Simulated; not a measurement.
# Tb2F2Cd2O2, PBE: a self-consistent calculation at fixed positions

Program: an electronic-structure code (development build), plane waves with its own PAW datasets. The cell is a known structure type with other elements put in, then strained and with its atoms displaced. It was generated, and needn't be a real material.

## Input

Lengths are in Å, energies in eV and positions fractional. Keys for the starting density, mixing and convergence are left out.

```yaml
crystal:
  lattice:
    - [4.01155, 0.073156, -0.024672]
    - [0.073156, 4.079432, -0.045819]
    - [-0.053997, -0.100278, 8.549318]
  atoms:
    - { symbol: Tb, position: [0.233182, 0.254887, 0.124366] }
    - { symbol: Tb, position: [0.741158, 0.746092, 0.885149] }
    - { symbol: F, position: [0.248398, 0.261086, 0.707678] }
    - { symbol: F, position: [0.727615, 0.756013, 0.301855] }
    - { symbol: Cd, position: [0.762045, 0.238691, 0.507204] }
    - { symbol: Cd, position: [0.257047, 0.726844, 0.491759] }
    - { symbol: O, position: [0.709014, 0.270544, 0.002305] }
    - { symbol: O, position: [0.237183, 0.767001, 0.00582] }
kpoints:
  mp_grid: { grid: [5, 5, 2], shift: [0.0, 0.5, 0.0] }
magnetization:
  spin_polarized: false
scf:
  occupations: { method: fermi_dirac }
  lower_state_search: "off"
hamiltonian:
  pseudopotentials: { kind: paw }
  xc: pbe
basis:
  ecutwfc: 420
```

## Result

- Free energy: -39145.2148 eV per cell, -4893.1519 eV per atom (its zero depends on the PAW datasets)
- Energy extrapolated to zero smearing: -39144.4067 eV per cell
- Valence electrons: 104
- k-points at the start of the run: 26
- Spin: not polarised

Electrons near each atom are the smooth valence density's integral over a sphere (radii in Å: Tb 1.40, F 0.96, Cd 1.40, O 0.95). The spheres may overlap, only waves up to 11 Å⁻¹ are summed, and the values aren't ionic charges.

| Atom | Electrons |
|---|---|
| Tb 1 | 16.97 |
| Tb 2 | 16.96 |
| F 3 | 6.62 |
| F 4 | 6.63 |
| Cd 5 | 18.70 |
| Cd 6 | 18.70 |
| O 7 | 5.72 |
| O 8 | 5.72 |

Long-wave Fourier components of the smooth valence density, as its integral over the cell times exp(-iG·r), in electrons:

| h k l | d, Å | Re | Im |
|---|---|---|---|
| 0 0 1 | 8.547 | -4.32 | -1.07 |
| 0 0 2 | 4.274 | 34.5 | 0.16 |
| 0 1 0 | 4.077 | -2.27 | -0.12 |
| 1 0 0 | 4.009 | -0.52 | -0.21 |
| 0 1 -1 | 3.712 | 5.63 | 0.73 |
| 0 1 1 | 3.648 | -4.50 | -0.04 |
| 1 0 -1 | 3.647 | 7.43 | 0.67 |
| 1 0 1 | 3.613 | -8.70 | -0.39 |
| 0 1 -2 | 2.984 | 30.6 | 1.53 |
| 1 0 -2 | 2.942 | 26.6 | 4.14 |
| 0 1 2 | 2.917 | -32.0 | 1.69 |
| 1 1 0 | 2.911 | 1.60 | -0.27 |
| 1 0 2 | 2.907 | -26.1 | -0.83 |
| 0 0 3 | 2.849 | -23.0 | -0.39 |

This state isn't known to be the ground state.
